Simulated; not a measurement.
# Al2O4H2, r2SCAN: a self-consistent calculation at fixed positions

Program: an electronic-structure code (development build), plane waves with its own PAW datasets. The cell is strained, with displaced atoms. It was generated, and needn't be a real material.

## Input

Lengths are in Å, energies in eV and positions fractional. Keys for the starting density, mixing and convergence are left out.

```yaml
crystal:
  lattice:
    - [4.706928, 0.011105, -0.001592]
    - [0.009955, 4.256259, 0.077291]
    - [-0.000957, 0.051819, 2.896233]
  atoms:
    - { symbol: Al, position: [0.012339, 0.289054, 0.974439] }
    - { symbol: Al, position: [0.501832, 0.7298, 0.495671] }
    - { symbol: O, position: [0.350411, 0.504848, 0.02746] }
    - { symbol: O, position: [0.840271, 0.492207, 0.52542] }
    - { symbol: O, position: [0.633139, 0.014909, 0.96807] }
    - { symbol: O, position: [0.131452, 0.98763, 0.488085] }
    - { symbol: H, position: [0.501978, 0.201846, 0.007383] }
    - { symbol: H, position: [0.016289, 0.788106, 0.498467] }
kpoints:
  mp_grid: { grid: [4, 4, 6], shift: [0.5, 0.5, 0.0] }
magnetization:
  spin_polarized: false
scf:
  occupations: { method: fermi_dirac, width: 0.0113 }
  lower_state_search: "off"
hamiltonian:
  pseudopotentials: { kind: paw }
  xc: r2scan
basis:
  ecutwfc: 500
```

## Result

- Free energy: -3395.9011 eV per cell, -424.4876 eV per atom (its zero depends on the PAW datasets)
- Energy extrapolated to zero smearing: -3395.9011 eV per cell
- Valence electrons: 32
- k-points at the start of the run: 48
- Spin: not polarised

Electrons near each atom are the smooth valence density's integral over a sphere (radii in Å: Al 1.40, O 0.95, H 0.66). The spheres may overlap, only waves up to 11 Å⁻¹ are summed, and the values aren't ionic charges.

| Atom | Electrons |
|---|---|
| Al 1 | 3.62 |
| Al 2 | 3.52 |
| O 3 | 5.94 |
| O 4 | 5.94 |
| O 5 | 5.97 |
| O 6 | 5.97 |
| H 7 | 1.00 |
| H 8 | 1.01 |

Long-wave Fourier components of the smooth valence density, as the integral over the cell of the density times exp(-iG·r), in electrons:

| h k l | d, Å | Re | Im |
|---|---|---|---|
| 1 0 0 | 4.707 | -0.26 | 0.11 |
| 0 1 0 | 4.254 | -0.17 | -0.14 |
| 1 1 0 | 3.163 | 1.14 | 0.19 |
| 1 -1 0 | 3.149 | -0.79 | -0.48 |
| 0 0 1 | 2.895 | -0.09 | 0.53 |
| 1 0 -1 | 2.467 | -8.35 | -0.79 |
| 1 0 1 | 2.465 | -12.1 | -0.65 |
| 0 1 1 | 2.434 | 0.11 | -0.82 |
| 0 1 -1 | 2.354 | -0.20 | -1.68 |
| 2 0 0 | 2.353 | -2.49 | -0.56 |
| 1 1 1 | 2.164 | -0.72 | 9.41 |
| 1 -1 -1 | 2.161 | -1.14 | 11.8 |
| 0 2 0 | 2.127 | 12.8 | -0.01 |
| 1 1 -1 | 2.108 | -1.21 | 11.5 |

This state isn't known to be the ground state.
